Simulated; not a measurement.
# Mo7Co6B3, a composed functional: a self-consistent calculation at fixed positions

Program: an electronic-structure code (development build), plane waves with its own PAW datasets. The system is an isolated atom, molecule or cluster in a periodic box.

## Input

Lengths are in Å, energies in eV and positions fractional. Keys for the starting density, mixing and convergence are left out.

```yaml
crystal:
  lattice:
    - [16.052139, 0.0, 0.0]
    - [0.0, 15.468878, 0.0]
    - [0.0, 0.0, 15.226801]
  atoms:
    - { symbol: Mo, position: [0.497110893, 0.509652594, 0.513017364] }
    - { symbol: Co, position: [0.440642031, 0.389733509, 0.416951663] }
    - { symbol: Mo, position: [0.321525838, 0.424693097, 0.51395615] }
    - { symbol: Co, position: [0.538255454, 0.666350891, 0.527785985] }
    - { symbol: B, position: [0.452048173, 0.611961149, 0.599626732] }
    - { symbol: Co, position: [0.360222898, 0.583369382, 0.532131343] }
    - { symbol: Co, position: [0.622531373, 0.472098258, 0.419358729] }
    - { symbol: Mo, position: [0.585541515, 0.571343527, 0.658481775] }
    - { symbol: Mo, position: [0.438117596, 0.656087814, 0.408594537] }
    - { symbol: Co, position: [0.539561527, 0.413358307, 0.64145942] }
    - { symbol: B, position: [0.626178622, 0.468021539, 0.569926982] }
    - { symbol: Mo, position: [0.678474162, 0.593224589, 0.51163189] }
    - { symbol: Mo, position: [0.576389269, 0.333649109, 0.484950701] }
    - { symbol: Mo, position: [0.401689463, 0.480745223, 0.661046502] }
    - { symbol: Co, position: [0.495543754, 0.513244652, 0.338953498] }
    - { symbol: B, position: [0.449220671, 0.382826241, 0.565818466] }
kpoints:
  mp_grid: { grid: [1, 1, 1], shift: [0.0, 0.0, 0.0] }
magnetization:
  spin_polarized: false
scf:
  occupations: { method: methfessel_paxton, width: 0.1034 }
  lower_state_search: "off"
hamiltonian:
  pseudopotentials: { kind: paw }
  xc: { exchange: r2scan, correlation: pbesol }
total_charge: 1
basis:
  ecutwfc: 500
```

## Result

- Free energy: -66066.2513 eV per cell, -4129.1407 eV per atom (its zero depends on the PAW datasets)
- Energy extrapolated to zero smearing: -66066.2476 eV per cell
- Valence electrons: 208
- k-points at the start of the run: 1
- Spin: not polarised

Electrons near each atom are the smooth valence density's integral over a sphere (radii in Å: Mo 1.40, Co 1.39, B 1.15). The spheres may overlap, only waves up to 11 Å⁻¹ are summed, and the values aren't ionic charges.

| Atom | Electrons |
|---|---|
| Mo 1 | 12.99 |
| Co 2 | 16.61 |
| Mo 3 | 12.50 |
| Co 4 | 16.90 |
| B 5 | 3.10 |
| Co 6 | 16.94 |
| Co 7 | 16.62 |
| Mo 8 | 12.59 |
| Mo 9 | 12.41 |
| Co 10 | 17.12 |
| B 11 | 2.91 |
| Mo 12 | 12.49 |
| Mo 13 | 12.40 |
| Mo 14 | 12.60 |
| Co 15 | 16.32 |
| B 16 | 2.99 |

Long-wave Fourier components of the smooth valence density, as its integral over the cell times exp(-iG·r), in electrons:

| h k l | d, Å | Re | Im |
|---|---|---|---|
| 1 0 0 | 16.052 | -168 | 0.56 |
| 0 1 0 | 15.469 | -168 | 7.16 |
| 0 0 1 | 15.227 | -169 | 10.3 |
| 1 1 0 | 11.139 | 132 | -4.21 |
| 1 -1 0 | 11.139 | 137 | 5.52 |
| 1 0 1 | 11.047 | 134 | -6.53 |
| 1 0 -1 | 11.047 | 134 | 6.34 |
| 0 1 1 | 10.851 | 132 | -17.1 |
| 0 1 -1 | 10.851 | 135 | 2.32 |
| 1 1 1 | 8.990 | -104 | 6.96 |
| 1 1 -1 | 8.990 | -101 | 1.19 |
| 1 -1 1 | 8.990 | -109 | 2.89 |
| 1 -1 -1 | 8.990 | -104 | -15.7 |
| 2 0 0 | 8.026 | 82.5 | -3.21 |

This state isn't known to be the ground state.
